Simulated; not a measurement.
# KO5, r2SCAN: a self-consistent calculation at fixed positions

Program: an electronic-structure code (development build), plane waves with its own PAW datasets. The system is an isolated atom, molecule or cluster in a periodic box.

## Input

Lengths are in Å, energies in eV and positions fractional. Keys for the starting density, mixing and convergence are left out.

```yaml
crystal:
  lattice:
    - [16.403167, 0.0, 0.0]
    - [0.0, 16.403167, 0.0]
    - [0.0, 0.0, 16.403167]
  atoms:
    - { symbol: K, position: [0.5, 0.5, 0.5] }
    - { symbol: O, position: [0.645304655, 0.5, 0.5] }
    - { symbol: O, position: [0.427347673, 0.625837522, 0.5] }
    - { symbol: O, position: [0.427347673, 0.374162478, 0.5] }
    - { symbol: O, position: [0.5, 0.5, 0.645304655] }
    - { symbol: O, position: [0.5, 0.5, 0.354695345] }
kpoints:
  mp_grid: { grid: [1, 1, 1], shift: [0.0, 0.0, 0.0] }
magnetization:
  spin_polarized: false
scf:
  occupations: { method: gaussian, width: 0.0691 }
  lower_state_search: "off"
hamiltonian:
  pseudopotentials: { kind: paw }
  xc: r2scan
total_charge: 1
basis:
  ecutwfc: 500
```

## Result

- Free energy: -4341.2568 eV per cell, -723.5428 eV per atom (its zero depends on the PAW datasets)
- Energy extrapolated to zero smearing: -4341.1989 eV per cell
- Valence electrons: 38
- k-points at the start of the run: 1
- Spin: not polarised

Electrons near each atom are the smooth valence density's integral over a sphere (radii in Å: K 1.40, O 0.95). The spheres may overlap, only waves up to 11 Å⁻¹ are summed, and the values aren't ionic charges.

| Atom | Electrons |
|---|---|
| K 1 | 7.98 |
| O 2 | 5.02 |
| O 3 | 5.02 |
| O 4 | 5.02 |
| O 5 | 5.01 |
| O 6 | 5.01 |

Long-wave Fourier components of the smooth valence density, as its integral over the cell times exp(-iG·r), in electrons:

| h k l | d, Å | Re | Im |
|---|---|---|---|
| 0 0 1 | 16.403 | -33.0 | 0.00 |
| 0 1 0 | 16.403 | -34.0 | 0.00 |
| 1 0 0 | 16.403 | -34.0 | -0.52 |
| 0 1 1 | 11.599 | 29.1 | 0.00 |
| 0 1 -1 | 11.599 | 29.1 | 0.00 |
| 1 0 1 | 11.599 | 29.1 | 0.52 |
| 1 0 -1 | 11.599 | 29.1 | 0.52 |
| 1 1 0 | 11.599 | 30.5 | -0.98 |
| 1 -1 0 | 11.599 | 30.5 | -0.98 |
| 1 1 1 | 9.470 | -25.7 | 0.97 |
| 1 1 -1 | 9.470 | -25.7 | 0.97 |
| 1 -1 1 | 9.470 | -25.7 | 0.97 |
| 1 -1 -1 | 9.470 | -25.7 | 0.97 |
| 0 0 2 | 8.202 | 21.9 | 0.00 |

This state isn't known to be the ground state.
